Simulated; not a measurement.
# Rh2MnGe, r2SCAN: a self-consistent calculation at fixed positions

Program: an electronic-structure code (development build), plane waves with its own PAW datasets. The cell is a known structure type with other elements put in, at an estimated volume. It was generated, and needn't be a real material.

## Input

Lengths are in Å, energies in eV and positions fractional. Keys for the starting density, mixing and convergence are left out.

```yaml
crystal:
  lattice:
    - [0.0, 3.018404, 3.018404]
    - [3.018404, 0.0, 3.018404]
    - [3.018404, 3.018404, 0.0]
  atoms:
    - { symbol: Rh, position: [0.25, 0.25, 0.25] }
    - { symbol: Rh, position: [0.75, 0.75, 0.75] }
    - { symbol: Mn, position: [0.0, 0.0, 0.0] }
    - { symbol: Ge, position: [0.5, 0.5, 0.5] }
kpoints:
  mp_grid: { grid: [5, 5, 5], shift: [0.0, 0.0, 0.0] }
magnetization:
  spin_polarized: false
scf:
  occupations: { method: fermi_dirac }
  lower_state_search: "off"
hamiltonian:
  pseudopotentials: { kind: paw }
  xc: r2scan
basis:
  ecutwfc: 500
```

## Result

- Free energy: -21036.8773 eV per cell, -5259.2193 eV per atom (its zero depends on the PAW datasets)
- Energy extrapolated to zero smearing: -21036.7191 eV per cell
- Valence electrons: 63
- k-points at the start of the run: 10
- Spin: not polarised

Electrons near each atom are the smooth valence density's integral over a sphere (radii in Å: Rh 1.40, Mn 1.40, Ge 1.40). The spheres may overlap, only waves up to 11 Å⁻¹ are summed, and the values aren't ionic charges.

| Atom | Electrons |
|---|---|
| Rh 1 | 16.48 |
| Rh 2 | 16.48 |
| Mn 3 | 14.64 |
| Ge 4 | 13.22 |

Long-wave Fourier components of the smooth valence density, as its integral over the cell times exp(-iG·r), in electrons:

| h k l | d, Å | Re | Im |
|---|---|---|---|
| 0 0 1 | 3.485 | 0.90 | 0.00 |
| 0 1 0 | 3.485 | 0.90 | 0.00 |
| 1 0 0 | 3.485 | 0.90 | 0.00 |
| 1 1 1 | 3.485 | 0.90 | 0.00 |
| 0 1 1 | 3.018 | -1.43 | 0.00 |
| 1 0 1 | 3.018 | -1.43 | 0.00 |
| 1 1 0 | 3.018 | -1.43 | 0.00 |
| 0 1 -1 | 2.134 | 30.3 | 0.00 |
| 1 0 -1 | 2.134 | 30.3 | 0.00 |
| 1 1 2 | 2.134 | 30.3 | 0.00 |
| 1 -1 0 | 2.134 | 30.3 | 0.00 |
| 1 2 1 | 2.134 | 30.3 | 0.00 |
| 2 1 1 | 2.134 | 30.3 | 0.00 |
| 0 1 2 | 1.820 | 0.04 | 0.00 |

This state isn't known to be the ground state.
